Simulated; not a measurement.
# N2Sr, r2SCAN: a self-consistent calculation at fixed positions

Program: an electronic-structure code (development build), plane waves with its own PAW datasets. The cell is a crystal's, with a point defect. It was generated, and needn't be a real material.

## Input

Lengths are in Å, energies in eV and positions fractional. Keys for the starting density, mixing and convergence are left out.

```yaml
crystal:
  lattice:
    - [1.825854, 3.161937, -0.002065]
    - [-1.800031, 3.147029, -0.007962]
    - [-1.798893, 1.034468, 6.008771]
  atoms:
    - { symbol: "N", position: [0.262547, 0.378929, 0.71827] }
    - { symbol: "N", position: [0.684788, 0.440681, 0.315269] }
    - { symbol: Sr, position: [0.003008, 0.974574, 0.95616] }
kpoints:
  mp_grid: { grid: [6, 6, 3], shift: [0.5, 0.5, 0.0] }
magnetization:
  spin_polarized: false
scf:
  occupations: { method: fermi_dirac, width: 0.0403 }
  lower_state_search: "off"
hamiltonian:
  pseudopotentials: { kind: paw }
  xc: r2scan
basis:
  ecutwfc: 500
```

## Result

- Free energy: -4316.5450 eV per cell, -1438.8483 eV per atom (its zero depends on the PAW datasets)
- Energy extrapolated to zero smearing: -4316.5237 eV per cell
- Valence electrons: 20
- k-points at the start of the run: 54
- Spin: not polarised

Electrons near each atom are the smooth valence density's integral over a sphere (radii in Å: N 1.02, Sr 1.40). The spheres may overlap, only waves up to 11 Å⁻¹ are summed, and the values aren't ionic charges.

| Atom | Electrons |
|---|---|
| N 1 | 4.36 |
| N 2 | 4.14 |
| Sr 3 | 8.12 |

Long-wave Fourier components of the smooth valence density, as the integral over the cell of the density times exp(-iG·r), in electrons:

| h k l | d, Å | Re | Im |
|---|---|---|---|
| 0 0 1 | 6.013 | 4.63 | 2.50 |
| 1 1 0 | 3.109 | 4.94 | 0.96 |
| 1 0 0 | 3.108 | 3.19 | -0.48 |
| 0 1 1 | 3.084 | 7.25 | 3.37 |
| 0 0 2 | 3.007 | -1.35 | 3.53 |
| 1 0 -1 | 2.977 | -0.98 | -2.79 |
| 1 1 1 | 2.975 | -0.84 | -1.83 |
| 0 1 0 | 2.963 | -0.72 | -2.66 |
| 1 1 -1 | 2.589 | 7.41 | 3.51 |
| 1 0 1 | 2.587 | 9.29 | 1.28 |
| 0 1 2 | 2.567 | 6.57 | 3.88 |
| 1 0 -2 | 2.373 | 6.22 | -0.34 |
| 1 1 2 | 2.371 | 4.79 | 3.31 |
| 0 1 -1 | 2.371 | 3.55 | 0.01 |

This state isn't known to be the ground state.
